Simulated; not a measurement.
# O4Zr2, PBE: a self-consistent calculation at fixed positions

Program: an electronic-structure code (development build), plane waves with its own PAW datasets. The cell is strained, with displaced atoms. It was generated, and needn't be a real material.

## Input

Lengths are in Å, energies in eV and positions fractional. Keys for the starting density, mixing and convergence are left out.

```yaml
crystal:
  lattice:
    - [3.61723008, -0.05611419, 0.0293251]
    - [-0.05611419, 3.62502593, 0.03121431]
    - [0.04230876, 0.04503442, 5.35804564]
  atoms:
    - { symbol: O, position: [0.00500237, 0.50722142, 0.0585577] }
    - { symbol: O, position: [0.99860373, 0.50056941, 0.55219124] }
    - { symbol: O, position: [0.49994811, 0.00282926, 0.44545528] }
    - { symbol: O, position: [0.51221144, 0.00904547, 0.9425703] }
    - { symbol: Zr, position: [0.98324676, 0.0055155, 0.97185322] }
    - { symbol: Zr, position: [0.47396072, 0.52427591, 0.47745446] }
kpoints:
  mp_grid: { grid: [5, 5, 4], shift: [0.0, 0.0, 0.5] }
magnetization:
  spin_polarized: false
scf:
  occupations: { method: gaussian, width: 0.2265 }
  lower_state_search: "off"
hamiltonian:
  pseudopotentials: { kind: paw }
  xc: pbe
basis:
  ecutwfc: 420
```

## Result

- Free energy: -10639.7308 eV per cell, -1773.2885 eV per atom (its zero depends on the PAW datasets)
- Energy extrapolated to zero smearing: -10639.7308 eV per cell
- Valence electrons: 48
- k-points at the start of the run: 50
- Spin: not polarised

Electrons near each atom are the smooth valence density's integral over a sphere (radii in Å: O 0.95, Zr 1.40). The spheres may overlap, only waves up to 11 Å⁻¹ are summed, and the values aren't ionic charges.

| Atom | Electrons |
|---|---|
| O 1 | 5.92 |
| O 2 | 5.97 |
| O 3 | 6.02 |
| O 4 | 6.04 |
| Zr 5 | 11.75 |
| Zr 6 | 11.84 |

Long-wave Fourier components of the smooth valence density, as its integral over the cell times exp(-iG·r), in electrons:

| h k l | d, Å | Re | Im |
|---|---|---|---|
| 0 0 1 | 5.357 | -0.17 | 0.19 |
| 0 1 0 | 3.623 | 0.09 | 0.70 |
| 1 0 0 | 3.616 | 0.04 | -0.13 |
| 0 1 1 | 3.026 | 12.1 | 1.04 |
| 1 0 1 | 3.020 | 11.2 | 3.40 |
| 0 1 -1 | 2.977 | 11.3 | -3.19 |
| 1 0 -1 | 2.974 | 11.9 | 0.12 |
| 0 0 2 | 2.679 | 23.2 | 3.43 |
| 1 -1 0 | 2.600 | -6.95 | 2.15 |
| 1 1 0 | 2.520 | -6.57 | 1.29 |
| 1 -1 -1 | 2.340 | 0.20 | -0.85 |
| 1 -1 1 | 2.339 | 0.23 | -0.37 |
| 1 1 1 | 2.301 | -0.02 | 1.14 |
| 1 1 -1 | 2.260 | 0.19 | 0.69 |

This state isn't known to be the ground state.
